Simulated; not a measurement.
# Ge2ThPd2, a composed functional: a self-consistent calculation at fixed positions

Program: an electronic-structure code (development build), plane waves with its own PAW datasets. The cell is a known structure type with other elements put in, then strained and with its atoms displaced. It was generated, and needn't be a real material.

## Input

Lengths are in Å, energies in eV and positions fractional. Keys for the starting density, mixing and convergence are left out.

```yaml
crystal:
  lattice:
    - [-0.001507, 4.369138, -0.013568]
    - [4.375543, -0.001507, 0.004227]
    - [2.182001, 2.199921, -5.225243]
  atoms:
    - { symbol: Ge, position: [0.371464, 0.392898, 0.231645] }
    - { symbol: Ge, position: [0.681052, 0.6211, 0.727612] }
    - { symbol: Th, position: [0.004095, 0.020353, 0.021261] }
    - { symbol: Pd, position: [0.738544, 0.280345, 0.492293] }
    - { symbol: Pd, position: [0.274442, 0.795696, 0.487974] }
kpoints:
  mp_grid: { grid: [5, 5, 4], shift: [0.0, 0.5, 0.5] }
magnetization:
  spin_polarized: false
scf:
  occupations: { method: fermi_dirac }
  lower_state_search: "off"
hamiltonian:
  pseudopotentials: { kind: paw }
  xc: { exchange: pbe, correlation: lyp }
basis:
  ecutwfc: 420
```

## Result

- Free energy: -35747.5900 eV per cell, -7149.5180 eV per atom (its zero depends on the PAW datasets)
- Energy extrapolated to zero smearing: -35747.5402 eV per cell
- Valence electrons: 76
- k-points at the start of the run: 50
- Spin: not polarised

Electrons near each atom are the smooth valence density's integral over a sphere (radii in Å: Ge 1.40, Th 1.40, Pd 1.40). The spheres may overlap, only waves up to 11 Å⁻¹ are summed, and the values aren't ionic charges.

| Atom | Electrons |
|---|---|
| Ge 1 | 13.19 |
| Ge 2 | 13.23 |
| Th 3 | 8.45 |
| Pd 4 | 17.47 |
| Pd 5 | 17.47 |

Long-wave Fourier components of the smooth valence density, as its integral over the cell times exp(-iG·r), in electrons:

| h k l | d, Å | Re | Im |
|---|---|---|---|
| 0 0 1 | 5.221 | -23.3 | -3.03 |
| 1 0 1 | 4.039 | -9.54 | -0.24 |
| 0 1 0 | 4.038 | -9.50 | -0.37 |
| 0 1 1 | 4.033 | -9.53 | -2.63 |
| 1 0 0 | 4.022 | -9.52 | 2.03 |
| 1 -1 0 | 3.093 | -0.56 | -6.63 |
| 1 1 1 | 3.091 | 0.20 | 2.42 |
| 1 0 2 | 2.731 | 11.7 | -0.07 |
| 0 1 -1 | 2.726 | 13.7 | -1.68 |
| 0 1 2 | 2.721 | 17.0 | 1.72 |
| 1 0 -1 | 2.714 | 20.2 | -4.34 |
| 1 -1 1 | 2.668 | 27.6 | 5.38 |
| 1 1 2 | 2.663 | 24.9 | -4.33 |
| 1 1 0 | 2.656 | 20.6 | -5.72 |

This state isn't known to be the ground state.
